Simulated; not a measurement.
# Mn2Br6Cs2, r2SCAN with spin-orbit coupling: a self-consistent calculation at fixed positions

Program: an electronic-structure code (development build), plane waves with its own PAW datasets. The cell matches entry 1532232 of the Crystallography Open Database, at 1.006 times its volume per atom.

## Input

Lengths are in Å, energies in eV and positions fractional. Keys for the starting density, mixing and convergence are left out.

```yaml
crystal:
  lattice:
    - [3.815948, 6.609415, 0.0]
    - [-3.815948, 6.609415, 0.0]
    - [0.0, 0.0, 6.530892]
  atoms:
    - { symbol: Mn, position: [0.0, 0.0, 0.0] }
    - { symbol: Mn, position: [0.0, 0.0, 0.5] }
    - { symbol: Br, position: [0.153, 0.153, 0.25] }
    - { symbol: Br, position: [0.847, 0.306, 0.75] }
    - { symbol: Br, position: [0.694, 0.153, 0.25] }
    - { symbol: Br, position: [0.847, 0.847, 0.75] }
    - { symbol: Br, position: [0.153, 0.694, 0.25] }
    - { symbol: Br, position: [0.306, 0.847, 0.75] }
    - { symbol: Cs, position: [0.3333, 0.3334, 0.75] }
    - { symbol: Cs, position: [0.6666, 0.6667, 0.25] }
kpoints:
  mp_grid: { grid: [3, 3, 3], shift: [0.0, 0.0, 0.0] }
magnetization:
  noncollinear: true
  spin_orbit: true
scf:
  occupations: { method: cold, width: 0.0435 }
hamiltonian:
  pseudopotentials: { kind: paw_fr }
  xc: r2scan
basis:
  ecutwfc: 500
```

## Result

- Free energy: -35897.8756 eV per cell, -3589.7876 eV per atom (its zero depends on the PAW datasets)
- Energy extrapolated to zero smearing: -35897.8753 eV per cell
- Valence electrons: 90
- k-points at the start of the run: 8
- Spin: spinor wavefunctions, with every site's spin moment under 0.01 μB

Electrons near each atom are the smooth valence density's integral over a sphere (radii in Å: Mn 1.40, Br 1.40, Cs 1.40). The spheres may overlap, only waves up to 11 Å⁻¹ are summed, and the values aren't ionic charges.

| Atom | Electrons |
|---|---|
| Mn 1 | 14.16 |
| Mn 2 | 14.16 |
| Br 3 | 6.12 |
| Br 4 | 6.12 |
| Br 5 | 6.12 |
| Br 6 | 6.12 |
| Br 7 | 6.12 |
| Br 8 | 6.12 |
| Cs 9 | 6.67 |
| Cs 10 | 6.67 |

Long-wave Fourier components of the smooth valence density, as its integral over the cell times exp(-iG·r), in electrons:

| h k l | d, Å | Re | Im |
|---|---|---|---|
| 0 1 0 | 6.609 | 29.9 | 0.00 |
| 1 0 0 | 6.609 | 29.9 | 0.00 |
| 1 1 0 | 6.609 | 29.9 | 0.00 |
| 0 1 1 | 4.646 | 2.51 | 0.00 |
| 0 1 -1 | 4.646 | -2.51 | 0.00 |
| 1 0 1 | 4.646 | 2.51 | 0.00 |
| 1 0 -1 | 4.646 | -2.51 | 0.00 |
| 1 1 1 | 4.646 | -2.51 | 0.00 |
| 1 1 -1 | 4.646 | 2.51 | 0.00 |
| 1 -1 0 | 3.816 | 24.3 | 0.01 |
| 1 2 0 | 3.816 | 24.3 | 0.00 |
| 2 1 0 | 3.816 | 24.3 | 0.00 |
| 0 2 0 | 3.305 | 8.42 | 0.00 |
| 2 0 0 | 3.305 | 8.42 | 0.00 |

A later search on this cell and these settings reached a state 654 meV per atom lower, so the state above isn't the ground state.
